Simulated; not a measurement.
# Li8Br4Cl4, r2SCAN: a self-consistent calculation at fixed positions

Program: an electronic-structure code (development build), plane waves with its own PAW datasets. The cell is a known structure type with other elements put in, at an estimated volume, with no exact symmetry. It was generated, and needn't be a real material.

## Input

Lengths are in Å, energies in eV and positions fractional. Keys for the starting density, mixing and convergence are left out.

```yaml
crystal:
  lattice:
    - [7.11096982, -0.09745526, -0.07260274]
    - [-0.11346537, 7.69974512, 0.07013338]
    - [-0.07789905, 0.06462251, 7.14487732]
  atoms:
    - { symbol: Li, position: [0.356656, 0.366513, 0.043166] }
    - { symbol: Li, position: [0.175824, 0.117346, 0.615084] }
    - { symbol: Li, position: [0.121038, 0.646289, 0.558319] }
    - { symbol: Li, position: [0.320227, 0.880501, 0.11021] }
    - { symbol: Li, position: [0.86454, 0.180164, 0.967934] }
    - { symbol: Li, position: [0.689452, 0.387569, 0.400709] }
    - { symbol: Li, position: [0.632706, 0.864031, 0.469893] }
    - { symbol: Li, position: [0.793045, 0.587038, 0.884342] }
    - { symbol: Br, position: [0.193925, 0.641709, 0.908653] }
    - { symbol: Br, position: [0.261771, 0.376886, 0.381815] }
    - { symbol: Br, position: [0.735007, 0.895939, 0.087728] }
    - { symbol: Br, position: [0.784799, 0.127449, 0.581409] }
    - { symbol: Cl, position: [0.203379, 0.116907, 0.933646] }
    - { symbol: Cl, position: [0.292164, 0.872797, 0.433855] }
    - { symbol: Cl, position: [0.706688, 0.376857, 0.064422] }
    - { symbol: Cl, position: [0.774763, 0.60947, 0.569108] }
kpoints:
  mp_grid: { grid: [3, 3, 3], shift: [0.0, 0.0, 0.0] }
magnetization:
  spin_polarized: false
scf:
  occupations: { method: fermi_dirac, width: 0.064 }
  lower_state_search: "off"
hamiltonian:
  pseudopotentials: { kind: paw }
  xc: r2scan
basis:
  ecutwfc: 500
```

## Result

- Free energy: -17175.7688 eV per cell, -1073.4855 eV per atom (its zero depends on the PAW datasets)
- Energy extrapolated to zero smearing: -17175.7688 eV per cell
- Valence electrons: 80
- k-points at the start of the run: 14
- Spin: not polarised

Electrons near each atom are the smooth valence density's integral over a sphere (radii in Å: Li 1.40, Br 1.40, Cl 1.28). The spheres may overlap, only waves up to 11 Å⁻¹ are summed, and the values aren't ionic charges.

| Atom | Electrons |
|---|---|
| Li 1 | 2.72 |
| Li 2 | 2.65 |
| Li 3 | 2.73 |
| Li 4 | 2.72 |
| Li 5 | 3.01 |
| Li 6 | 2.84 |
| Li 7 | 2.75 |
| Li 8 | 2.91 |
| Br 9 | 6.15 |
| Br 10 | 6.13 |
| Br 11 | 6.11 |
| Br 12 | 6.15 |
| Cl 13 | 6.29 |
| Cl 14 | 6.28 |
| Cl 15 | 6.34 |
| Cl 16 | 6.31 |

Long-wave Fourier components of the smooth valence density, as its integral over the cell times exp(-iG·r), in electrons:

| h k l | d, Å | Re | Im |
|---|---|---|---|
| 0 1 0 | 7.697 | -0.20 | -0.86 |
| 0 0 1 | 7.143 | 0.56 | -0.37 |
| 1 0 0 | 7.108 | 1.90 | 0.68 |
| 1 -1 0 | 5.296 | -1.86 | -3.09 |
| 0 1 1 | 5.282 | -0.96 | -4.54 |
| 0 1 -1 | 5.190 | 1.26 | -4.14 |
| 1 1 0 | 5.150 | 1.55 | -4.31 |
| 1 0 -1 | 5.091 | 1.77 | -8.62 |
| 1 0 1 | 4.987 | -0.21 | 7.25 |
| 1 -1 -1 | 4.312 | 0.47 | -1.05 |
| 1 -1 1 | 4.199 | 4.35 | -0.82 |
| 1 1 -1 | 4.184 | 1.18 | 1.51 |
| 1 1 1 | 4.171 | 4.56 | 0.95 |
| 0 2 0 | 3.848 | 0.84 | 0.74 |

This state isn't known to be the ground state.
